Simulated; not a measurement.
# NaO2Rh, r2SCAN with spin-orbit coupling: a self-consistent calculation at fixed positions

Program: an electronic-structure code (development build), plane waves with its own PAW datasets. The cell is strained, with displaced atoms. It was generated, and needn't be a real material.

## Input

Lengths are in Å, energies in eV and positions fractional. Keys for the starting density, mixing and convergence are left out.

```yaml
crystal:
  lattice:
    - [3.151617, -0.048743, 0.035141]
    - [-1.618021, 2.726102, -0.010124]
    - [0.08687, -1.786781, 5.095753]
  atoms:
    - { symbol: Na, position: [0.980386, 0.008055, 0.001808] }
    - { symbol: O, position: [0.159013, 0.394739, 0.716818] }
    - { symbol: O, position: [0.790723, 0.580016, 0.281025] }
    - { symbol: Rh, position: [0.509477, 0.042686, 0.511917], spin: 1, spin_axis: [0.01609, -0.33085, 0.94355] }
kpoints:
  mp_grid: { grid: [7, 7, 4], shift: [0.5, 0.0, 0.0] }
magnetization:
  noncollinear: true
  spin_orbit: true
scf:
  occupations: { method: fermi_dirac }
hamiltonian:
  pseudopotentials: { kind: paw_fr }
  xc: r2scan
basis:
  ecutwfc: 500
```

## Result

- Free energy: -9033.5184 eV per cell, -2258.3796 eV per atom (its zero depends on the PAW datasets)
- Energy extrapolated to zero smearing: -9033.5178 eV per cell
- Valence electrons: 38
- k-points at the start of the run: 196
- Spin: spinor wavefunctions, with every site's spin moment under 0.01 μB

Electrons near each atom are the smooth valence density's integral over a sphere (radii in Å: Na 1.40, O 0.95, Rh 1.40). The spheres may overlap, only waves up to 11 Å⁻¹ are summed, and the values aren't ionic charges.

| Atom | Electrons |
|---|---|
| Na 1 | 8.64 |
| O 2 | 5.73 |
| O 3 | 5.65 |
| Rh 4 | 16.45 |

Long-wave Fourier components of the smooth valence density, as the integral over the cell of the density times exp(-iG·r), in electrons:

| h k l | d, Å | Re | Im |
|---|---|---|---|
| 0 0 1 | 5.100 | -8.41 | 0.93 |
| 1 -1 0 | 2.707 | -1.85 | -0.80 |
| 0 1 -1 | 2.657 | -6.07 | 1.35 |
| 1 0 0 | 2.655 | 0.02 | 1.85 |
| 1 -1 1 | 2.609 | 7.44 | 1.59 |
| 0 1 0 | 2.551 | 8.37 | -3.27 |
| 0 0 2 | 2.550 | 7.90 | -1.60 |
| 1 0 -1 | 2.516 | 7.59 | -0.20 |
| 1 0 1 | 2.221 | 19.0 | 0.54 |
| 1 -1 -1 | 2.220 | 19.5 | 3.69 |
| 0 1 -2 | 2.200 | 19.9 | -0.63 |
| 1 -1 2 | 2.066 | -0.30 | 0.52 |
| 0 1 1 | 2.031 | 3.21 | 2.34 |
| 1 0 -2 | 1.996 | -1.56 | 0.16 |

This state isn't known to be the ground state.
